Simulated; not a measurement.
# H4Co4Si4, PBE: a self-consistent calculation at fixed positions

Program: an electronic-structure code (development build), plane waves with its own PAW datasets. The cell is a known structure type with other elements put in, at an estimated volume. It was generated, and needn't be a real material.

## Input

Lengths are in Å, energies in eV and positions fractional. Keys for the starting density, mixing and convergence are left out.

```yaml
crystal:
  lattice:
    - [5.631423, 0.0, 0.0]
    - [0.0, 3.401782, 0.0]
    - [0.0, 0.0, 6.48499]
  atoms:
    - { symbol: H, position: [0.025, 0.25, 0.82161] }
    - { symbol: H, position: [0.475, 0.75, 0.32161] }
    - { symbol: H, position: [0.525, 0.25, 0.67839] }
    - { symbol: H, position: [0.975, 0.75, 0.17839] }
    - { symbol: Co, position: [0.14461, 0.25, 0.4399] }
    - { symbol: Co, position: [0.35539, 0.75, 0.9399] }
    - { symbol: Co, position: [0.64461, 0.25, 0.0601] }
    - { symbol: Co, position: [0.85539, 0.75, 0.5601] }
    - { symbol: Si, position: [0.2666, 0.25, 0.1243] }
    - { symbol: Si, position: [0.2334, 0.75, 0.6243] }
    - { symbol: Si, position: [0.7666, 0.25, 0.3757] }
    - { symbol: Si, position: [0.7334, 0.75, 0.8757] }
kpoints:
  mp_grid: { grid: [3, 5, 3], shift: [0.0, 0.5, 0.0] }
magnetization:
  spin_polarized: false
scf:
  occupations: { method: fermi_dirac }
  lower_state_search: "off"
hamiltonian:
  pseudopotentials: { kind: paw }
  xc: pbe
basis:
  ecutwfc: 420
```

## Result

- Free energy: -23103.2417 eV per cell, -1925.2701 eV per atom (its zero depends on the PAW datasets)
- Energy extrapolated to zero smearing: -23103.1338 eV per cell
- Valence electrons: 88
- k-points at the start of the run: 12
- Spin: not polarised

Electrons near each atom are the smooth valence density's integral over a sphere (radii in Å: H 0.66, Co 1.39, Si 1.40). The spheres may overlap, only waves up to 11 Å⁻¹ are summed, and the values aren't ionic charges.

| Atom | Electrons |
|---|---|
| H 1 | 0.47 |
| H 2 | 0.47 |
| H 3 | 0.47 |
| H 4 | 0.47 |
| Co 5 | 17.47 |
| Co 6 | 17.47 |
| Co 7 | 17.47 |
| Co 8 | 17.47 |
| Si 9 | 4.01 |
| Si 10 | 4.01 |
| Si 11 | 4.01 |
| Si 12 | 4.01 |

Long-wave Fourier components of the smooth valence density, as its integral over the cell times exp(-iG·r), in electrons:

| h k l | d, Å | Re | Im |
|---|---|---|---|
| 1 0 1 | 4.252 | -32.6 | 0.00 |
| 1 0 -1 | 4.252 | -32.6 | 0.00 |
| 0 0 2 | 3.243 | 36.7 | 0.00 |
| 0 1 1 | 3.013 | -19.5 | 0.00 |
| 0 1 -1 | 3.013 | 19.5 | 0.00 |
| 2 0 0 | 2.816 | -13.2 | 0.00 |
| 1 0 2 | 2.810 | 23.2 | 0.00 |
| 1 0 -2 | 2.810 | -23.2 | 0.00 |
| 1 1 1 | 2.656 | 32.5 | 0.00 |
| 1 1 -1 | 2.656 | 32.5 | 0.00 |
| 1 -1 1 | 2.656 | -32.5 | 0.00 |
| 1 -1 -1 | 2.656 | -32.5 | 0.00 |
| 2 0 1 | 2.583 | -15.6 | 0.00 |
| 2 0 -1 | 2.583 | 15.6 | 0.00 |

This state isn't known to be the ground state.
